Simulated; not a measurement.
# LuBi2O4Cl, PBE with spin-orbit coupling: a self-consistent calculation at fixed positions

Program: an electronic-structure code (development build), plane waves with its own PAW datasets. The cell is a known structure type with other elements put in, at an estimated volume. It was generated, and needn't be a real material.

## Input

Lengths are in Å, energies in eV and positions fractional. Keys for the starting density, mixing and convergence are left out.

```yaml
crystal:
  lattice:
    - [3.894032, 0.0, 0.0]
    - [0.0, 3.894032, 0.0]
    - [0.0, 0.0, 8.956104]
  atoms:
    - { symbol: Lu, position: [0.0, 0.0, 0.0] }
    - { symbol: Bi, position: [0.5, 0.5, 0.7155] }
    - { symbol: Bi, position: [0.5, 0.5, 0.2845] }
    - { symbol: O, position: [0.5, 0.0, 0.836] }
    - { symbol: O, position: [0.0, 0.5, 0.836] }
    - { symbol: O, position: [0.5, 0.0, 0.164] }
    - { symbol: O, position: [0.0, 0.5, 0.164] }
    - { symbol: Cl, position: [0.0, 0.0, 0.5] }
kpoints:
  mp_grid: { grid: [5, 5, 2], shift: [0.5, 0.5, 0.0] }
magnetization:
  noncollinear: true
  spin_orbit: true
scf:
  occupations: { method: methfessel_paxton, width: 0.1594 }
hamiltonian:
  pseudopotentials: { kind: paw_fr }
  xc: pbe
basis:
  ecutwfc: 420
```

## Result

- Free energy: -42980.5661 eV per cell, -5372.5708 eV per atom (its zero depends on the PAW datasets)
- Energy extrapolated to zero smearing: -42980.5661 eV per cell
- Valence electrons: 86
- k-points at the start of the run: 12
- Spin: spinor wavefunctions, with every site's spin moment under 0.01 μB

Electrons near each atom are the smooth valence density's integral over a sphere (radii in Å: Lu 1.40, Bi 1.40, O 0.95, Cl 1.28). The spheres may overlap, only waves up to 11 Å⁻¹ are summed, and the values aren't ionic charges.

| Atom | Electrons |
|---|---|
| Lu 1 | 22.74 |
| Bi 2 | 12.78 |
| Bi 3 | 12.78 |
| O 4 | 5.67 |
| O 5 | 5.67 |
| O 6 | 5.67 |
| O 7 | 5.67 |
| Cl 8 | 6.19 |

Long-wave Fourier components of the smooth valence density, as its integral over the cell times exp(-iG·r), in electrons:

| h k l | d, Å | Re | Im |
|---|---|---|---|
| 0 0 1 | 8.956 | 23.2 | 0.00 |
| 0 0 2 | 4.478 | -3.89 | 0.00 |
| 0 1 0 | 3.894 | 4.66 | 0.00 |
| 1 0 0 | 3.894 | 4.66 | 0.00 |
| 0 1 1 | 3.571 | 18.5 | 0.00 |
| 0 1 -1 | 3.571 | 18.5 | 0.00 |
| 1 0 1 | 3.571 | 18.5 | 0.00 |
| 1 0 -1 | 3.571 | 18.5 | 0.00 |
| 0 0 3 | 2.985 | 5.11 | 0.00 |
| 0 1 2 | 2.938 | 34.3 | 0.00 |
| 0 1 -2 | 2.938 | 34.3 | 0.00 |
| 1 0 2 | 2.938 | 34.3 | 0.00 |
| 1 0 -2 | 2.938 | 34.3 | 0.00 |
| 1 1 0 | 2.753 | 16.6 | 0.00 |

This state isn't known to be the ground state.
